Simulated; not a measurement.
# CdSi2Te4, RPBE +U: a self-consistent calculation at fixed positions

Program: an electronic-structure code (development build), plane waves with its own PAW datasets. The cell is a known structure type with other elements put in, at an estimated volume. It was generated, and needn't be a real material.

## Input

Lengths are in Å, energies in eV and positions fractional. Keys for the starting density, mixing and convergence are left out.

```yaml
crystal:
  lattice:
    - [0.0, 6.120941, 0.0]
    - [6.120941, 0.0, 0.0]
    - [3.060471, 3.060471, -5.932079]
  atoms:
    - { symbol: Cd, position: [0.0, 0.0, 0.0] }
    - { symbol: Si, position: [0.75, 0.25, 0.5] }
    - { symbol: Si, position: [0.5, 0.5, 0.0] }
    - { symbol: Te, position: [0.395, 0.405, 0.73] }
    - { symbol: Te, position: [0.595, 0.125, 0.27] }
    - { symbol: Te, position: [0.875, 0.865, 0.73] }
    - { symbol: Te, position: [0.135, 0.605, 0.27] }
kpoints:
  mp_grid: { grid: [4, 4, 3], shift: [0.0, 0.0, 0.5] }
magnetization:
  spin_polarized: false
scf:
  occupations: { method: fermi_dirac }
  lower_state_search: "off"
hamiltonian:
  pseudopotentials: { kind: paw }
  xc: rpbe
  hubbard:
    projectors: all-electron-ortho-atomic
    sites: [{ species: Cd, l: d, u_eff: 3.82 }]
basis:
  ecutwfc: 420
```

## Result

- Free energy: -37495.0803 eV per cell, -5356.4400 eV per atom (its zero depends on the PAW datasets)
- Energy extrapolated to zero smearing: -37494.9858 eV per cell
- Valence electrons: 92
- k-points at the start of the run: 26
- Spin: not polarised

Electrons near each atom are the smooth valence density's integral over a sphere (radii in Å: Cd 1.40, Si 1.40, Te 1.40). The spheres may overlap, only waves up to 11 Å⁻¹ are summed, and the values aren't ionic charges.

| Atom | Electrons |
|---|---|
| Cd 1 | 18.77 |
| Si 2 | 3.26 |
| Si 3 | 3.27 |
| Te 4 | 14.17 |
| Te 5 | 14.17 |
| Te 6 | 14.17 |
| Te 7 | 14.17 |

Eigenvalues of the Hubbard occupation matrices (for one spin):

- Cd 1 4d: 1.00 1.00 1.00 1.00 1.00

Long-wave Fourier components of the smooth valence density, as its integral over the cell times exp(-iG·r), in electrons:

| h k l | d, Å | Re | Im |
|---|---|---|---|
| 0 0 1 | 5.932 | 10.9 | 0.00 |
| 1 0 0 | 5.440 | 11.4 | 1.35 |
| 0 1 0 | 5.440 | 11.5 | -1.36 |
| 0 1 1 | 5.440 | 11.5 | 1.36 |
| 1 0 1 | 5.440 | 11.4 | -1.35 |
| 1 -1 0 | 4.328 | 16.5 | 0.00 |
| 1 1 1 | 4.328 | 16.5 | 0.00 |
| 1 -1 -1 | 3.496 | 17.7 | -41.7 |
| 1 1 0 | 3.496 | 17.7 | 41.7 |
| 1 1 2 | 3.496 | 17.7 | -41.7 |
| 1 -1 1 | 3.496 | 17.7 | 41.7 |
| 0 1 -1 | 3.322 | 16.2 | 1.92 |
| 1 0 -1 | 3.322 | 16.2 | -1.92 |
| 0 1 2 | 3.322 | 16.2 | -1.93 |

This state isn't known to be the ground state.
